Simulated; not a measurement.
# MgRh2O2H4, r2SCAN: a self-consistent calculation at fixed positions

Program: an electronic-structure code (development build), plane waves with its own PAW datasets. The cell is a known structure type with other elements put in, at an estimated volume. It was generated, and needn't be a real material.

## Input

Lengths are in Å, energies in eV and positions fractional. Keys for the starting density, mixing and convergence are left out.

```yaml
crystal:
  lattice:
    - [3.34906317, 3.87528606, 0.0]
    - [3.34906317, -3.87528606, 0.0]
    - [0.51514527, 0.0, -3.26726904]
  atoms:
    - { symbol: Mg, position: [0.0, 0.0, 0.0] }
    - { symbol: Rh, position: [0.2441, 0.2441, 0.4297] }
    - { symbol: Rh, position: [0.7559, 0.7559, 0.5703] }
    - { symbol: O, position: [0.2363, 0.7637, 0.0] }
    - { symbol: O, position: [0.7637, 0.2363, 0.0] }
    - { symbol: H, position: [0.390414, 0.770499, 0.852232] }
    - { symbol: H, position: [0.229501, 0.609586, 0.147768] }
    - { symbol: H, position: [0.609586, 0.229501, 0.147768] }
    - { symbol: H, position: [0.770499, 0.390414, 0.852232] }
kpoints:
  mp_grid: { grid: [4, 4, 6], shift: [0.0, 0.0, 0.0] }
magnetization:
  spin_polarized: false
scf:
  occupations: { method: fermi_dirac, width: 0.0718 }
  lower_state_search: "off"
hamiltonian:
  pseudopotentials: { kind: paw }
  xc: r2scan
basis:
  ecutwfc: 500
```

## Result

- Free energy: -15949.3915 eV per cell, -1772.1546 eV per atom (its zero depends on the PAW datasets)
- Energy extrapolated to zero smearing: -15949.3458 eV per cell
- Valence electrons: 60
- k-points at the start of the run: 34
- Spin: not polarised

Electrons near each atom are the smooth valence density's integral over a sphere (radii in Å: Mg 1.40, Rh 1.40, O 0.95, H 0.66). The spheres may overlap, only waves up to 11 Å⁻¹ are summed, and the values aren't ionic charges.

| Atom | Electrons |
|---|---|
| Mg 1 | 10.82 |
| Rh 2 | 16.27 |
| Rh 3 | 16.27 |
| O 4 | 6.24 |
| O 5 | 6.24 |
| H 6 | 1.34 |
| H 7 | 1.34 |
| H 8 | 1.34 |
| H 9 | 1.34 |

Long-wave Fourier components of the smooth valence density, as its integral over the cell times exp(-iG·r), in electrons:

| h k l | d, Å | Re | Im |
|---|---|---|---|
| 0 1 0 | 5.032 | 9.65 | 0.00 |
| 1 0 0 | 5.032 | 9.65 | 0.00 |
| 1 -1 0 | 3.875 | 21.8 | 0.00 |
| 1 1 0 | 3.308 | -5.08 | 0.00 |
| 0 0 1 | 3.267 | -2.63 | 0.00 |
| 0 1 1 | 2.902 | -2.67 | 0.00 |
| 1 0 1 | 2.902 | -2.67 | 0.00 |
| 0 1 -1 | 2.603 | 14.7 | 0.00 |
| 1 0 -1 | 2.603 | 14.7 | 0.00 |
| 1 1 1 | 2.530 | 32.1 | 0.00 |
| 0 2 0 | 2.516 | -20.3 | 0.00 |
| 2 0 0 | 2.516 | -20.3 | 0.00 |
| 1 -1 1 | 2.498 | -18.5 | 0.00 |
| 1 -1 -1 | 2.498 | -18.5 | 0.00 |

This state isn't known to be the ground state.
